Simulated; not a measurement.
# HgGeDy2S4, PBE: a self-consistent calculation at fixed positions

Program: an electronic-structure code (development build), plane waves with its own PAW datasets. The cell is a known structure type with other elements put in, then strained and with its atoms displaced. It was generated, and needn't be a real material.

## Input

Lengths are in Å, energies in eV and positions fractional. Keys for the starting density, mixing and convergence are left out.

```yaml
crystal:
  lattice:
    - [0.033407, 5.822208, 0.001256]
    - [5.886989, 0.033407, -0.038669]
    - [2.997829, 2.926585, -5.752203]
  atoms:
    - { symbol: Hg, position: [0.998313, 0.00946, 0.992096] }
    - { symbol: Ge, position: [0.507416, 0.499286, 0.994839] }
    - { symbol: Dy, position: [0.25076, 0.758782, 0.494483] }
    - { symbol: Dy, position: [0.73931, 0.252171, 0.500121] }
    - { symbol: S, position: [0.604778, 0.606577, 0.280964] }
    - { symbol: S, position: [0.399463, 0.875231, 0.732842] }
    - { symbol: S, position: [0.117189, 0.122783, 0.279382] }
    - { symbol: S, position: [0.86465, 0.385977, 0.733434] }
kpoints:
  mp_grid: { grid: [4, 4, 3], shift: [0.5, 0.0, 0.0] }
magnetization:
  spin_polarized: false
scf:
  occupations: { method: fermi_dirac }
  lower_state_search: "off"
hamiltonian:
  pseudopotentials: { kind: paw }
  xc: pbe
basis:
  ecutwfc: 420
```

## Result

- Free energy: -42925.9129 eV per cell, -5365.7391 eV per atom (its zero depends on the PAW datasets)
- Energy extrapolated to zero smearing: -42925.1476 eV per cell
- Valence electrons: 98
- k-points at the start of the run: 24
- Spin: not polarised

Electrons near each atom are the smooth valence density's integral over a sphere (radii in Å: Hg 1.40, Ge 1.40, Dy 1.40, S 1.32). The spheres may overlap, only waves up to 11 Å⁻¹ are summed, and the values aren't ionic charges.

| Atom | Electrons |
|---|---|
| Hg 1 | 18.53 |
| Ge 2 | 12.66 |
| Dy 3 | 18.25 |
| Dy 4 | 18.34 |
| S 5 | 5.57 |
| S 6 | 5.54 |
| S 7 | 5.55 |
| S 8 | 5.53 |

Long-wave Fourier components of the smooth valence density, as its integral over the cell times exp(-iG·r), in electrons:

| h k l | d, Å | Re | Im |
|---|---|---|---|
| 0 0 1 | 5.733 | -7.68 | 0.76 |
| 0 1 1 | 5.265 | 4.29 | -0.49 |
| 0 1 0 | 5.209 | 4.99 | -1.21 |
| 1 0 0 | 5.192 | 2.72 | 1.18 |
| 1 0 1 | 5.190 | 4.56 | 0.68 |
| 1 1 1 | 4.163 | -4.08 | -0.02 |
| 1 -1 0 | 4.116 | -3.89 | -1.24 |
| 1 1 2 | 3.383 | 51.9 | 14.4 |
| 1 -1 -1 | 3.359 | 50.4 | 13.4 |
| 1 1 0 | 3.354 | 51.5 | -13.9 |
| 1 -1 1 | 3.328 | 50.2 | -8.84 |
| 0 1 2 | 3.225 | 3.28 | -0.17 |
| 1 0 -1 | 3.196 | 5.45 | 0.54 |
| 1 0 2 | 3.194 | 3.79 | 1.00 |

This state isn't known to be the ground state.
